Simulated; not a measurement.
# SNa4CoO2, PBEsol +U with spin-orbit coupling: a self-consistent calculation at fixed positions

Program: an electronic-structure code (development build), plane waves with its own PAW datasets. The cell is a crystal's, with a point defect. It was generated, and needn't be a real material.

## Input

Lengths are in Å, energies in eV and positions fractional. Keys for the starting density, mixing and convergence are left out.

```yaml
crystal:
  lattice:
    - [4.524867, -0.017123, -0.123606]
    - [-0.017123, 4.489642, 0.044132]
    - [-0.216566, 0.077323, 7.745252]
  atoms:
    - { symbol: S, position: [0.515225, 0.515756, 0.498669] }
    - { symbol: Na, position: [0.983702, 0.50089, 0.254176] }
    - { symbol: Na, position: [0.504241, 0.999246, 0.254198] }
    - { symbol: Na, position: [0.019151, 0.503193, 0.754081] }
    - { symbol: Na, position: [0.4883, 0.022695, 0.74256] }
    - { symbol: Co, position: [0.996364, 0.990277, 0.998993], spin: 3, spin_axis: [0.59292, -0.75525, -0.27936] }
    - { symbol: O, position: [0.020136, 0.001317, 0.215535] }
    - { symbol: O, position: [0.991154, 0.997654, 0.769187] }
kpoints:
  mp_grid: { grid: [4, 4, 3], shift: [0.0, 0.5, 0.5] }
magnetization:
  noncollinear: true
  spin_orbit: true
scf:
  occupations: { method: gaussian, width: 0.1252 }
hamiltonian:
  pseudopotentials: { kind: paw_fr }
  xc: pbesol
  hubbard:
    projectors: all-electron-ortho-atomic
    sites: [{ species: Co, l: d, u_eff: 5.42 }]
basis:
  ecutwfc: 420
```

## Result

- Free energy: -13002.9095 eV per cell, -1625.3637 eV per atom (its zero depends on the PAW datasets)
- Energy extrapolated to zero smearing: -13002.8926 eV per cell
- Valence electrons: 71
- k-points at the start of the run: 48
- Spin: spinor wavefunctions
- Total spin moment of the cell: about (-0.1, -1.7, 0.1) μB

Electrons near each atom are the smooth valence density's integral over a sphere (radii in Å: S 1.32, Na 1.40, Co 1.39, O 0.95). The spheres may overlap, only waves up to 11 Å⁻¹ are summed, and the values aren't ionic charges. The spin moments are the program's own, under a smooth weight round each atom that overlaps its neighbours', so an atom can show some of a neighbour's spin and they needn't add up to the total.

| Atom | Electrons | Spin moment (x, y, z), μB |
|---|---|---|
| S 1 | 5.13 | 0.03, 0.35, -0.03 |
| Na 2 | 8.40 | 0.00, 0.00, 0.00 |
| Na 3 | 8.41 | 0.00, 0.00, 0.00 |
| Na 4 | 8.41 | 0.00, 0.00, 0.00 |
| Na 5 | 8.40 | 0.00, 0.00, 0.00 |
| Co 6 | 17.55 | -0.14, -2.02, 0.11 |
| O 7 | 5.72 | -0.03, -0.36, 0.02 |
| O 8 | 5.64 | -0.02, -0.26, 0.01 |

Eigenvalues of the Hubbard occupation matrices (spin and orbital together):

- Co 6 3d: 0.15 0.15 0.48 0.85 0.98 0.98 0.99 0.99 0.99 0.99

Long-wave Fourier components of the smooth valence density, as its integral over the cell times exp(-iG·r), in electrons:

| h k l | d, Å | Re | Im |
|---|---|---|---|
| 0 0 1 | 7.735 | 11.8 | 0.16 |
| 1 0 0 | 4.520 | 21.2 | -0.13 |
| 0 1 0 | 4.489 | 21.2 | 0.52 |
| 1 0 -1 | 3.999 | 18.8 | -0.45 |
| 0 1 1 | 3.916 | 19.8 | 0.67 |
| 0 0 2 | 3.868 | -21.1 | -0.24 |
| 0 1 -1 | 3.850 | 18.0 | 0.39 |
| 1 0 1 | 3.812 | 21.2 | 0.09 |
| 1 -1 0 | 3.196 | -1.90 | -2.15 |
| 1 1 0 | 3.174 | -2.17 | 1.11 |
| 1 0 -2 | 3.022 | 1.82 | 0.99 |
| 1 -1 -1 | 3.010 | 12.2 | -0.78 |
| 1 1 -1 | 2.963 | 14.5 | 1.24 |
| 0 1 2 | 2.959 | 1.38 | 0.06 |

This state isn't known to be the ground state.
